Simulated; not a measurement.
# RePd, PBE +U: a self-consistent calculation at fixed positions

Program: an electronic-structure code (development build), plane waves with its own PAW datasets. The cell is a known structure type with other elements put in, at an estimated volume. It was generated, and needn't be a real material.

## Input

Lengths are in Å, energies in eV and positions fractional. Keys for the starting density, mixing and convergence are left out.

```yaml
crystal:
  lattice:
    - [2.987137, 0.0, 0.0]
    - [0.0, 2.987137, 0.0]
    - [0.0, 0.0, 2.987137]
  atoms:
    - { symbol: Re, position: [0.0, 0.0, 0.0] }
    - { symbol: Pd, position: [0.5, 0.5, 0.5] }
kpoints:
  mp_grid: { grid: [6, 6, 6], shift: [0.0, 0.0, 0.0] }
magnetization:
  spin_polarized: true
  magnetic_field: -20.72
scf:
  occupations: { method: gaussian, width: 0.0288 }
hamiltonian:
  pseudopotentials: { kind: paw }
  xc: pbe
  hubbard:
    projectors: all-electron-ortho-atomic
    sites:
      - { species: Pd, l: d, u_eff: 2.06 }
      - { species: Re, l: d, u_eff: 1.38 }
basis:
  ecutwfc: 420
```

## Result

- Free energy: -17836.6855 eV per cell, -8918.3427 eV per atom (its zero depends on the PAW datasets)
- Energy extrapolated to zero smearing: -17836.6852 eV per cell
- Valence electrons: 33
- k-points at the start of the run: 20
- Spin: collinear
- Total spin moment of the cell: about -0.1 μB

Electrons near each atom are the smooth valence density's integral over a sphere (radii in Å: Re 1.40, Pd 1.40). The spheres may overlap, only waves up to 11 Å⁻¹ are summed, and the values aren't ionic charges. The spin moments are the program's own, from other spheres that don't overlap.

| Atom | Electrons | Spin moment, μB |
|---|---|---|
| Re 1 | 13.91 | -0.08 |
| Pd 2 | 18.05 | -0.02 |

Long-wave Fourier components of the smooth valence density, as its integral over the cell times exp(-iG·r), in electrons:

| h k l | d, Å | Re | Im |
|---|---|---|---|
| 0 0 1 | 2.987 | -3.42 | 0.00 |
| 0 1 0 | 2.987 | -3.42 | 0.00 |
| 1 0 0 | 2.987 | -3.42 | 0.00 |
| 0 1 1 | 2.112 | 13.0 | 0.00 |
| 0 1 -1 | 2.112 | 13.0 | 0.00 |
| 1 0 1 | 2.112 | 13.0 | 0.00 |
| 1 0 -1 | 2.112 | 13.0 | 0.00 |
| 1 1 0 | 2.112 | 13.0 | 0.00 |
| 1 -1 0 | 2.112 | 13.0 | 0.00 |
| 1 1 1 | 1.725 | -2.38 | 0.00 |
| 1 1 -1 | 1.725 | -2.38 | 0.00 |
| 1 -1 1 | 1.725 | -2.38 | 0.00 |
| 1 -1 -1 | 1.725 | -2.38 | 0.00 |
| 0 0 2 | 1.494 | 6.46 | 0.00 |

This state isn't known to be the ground state.
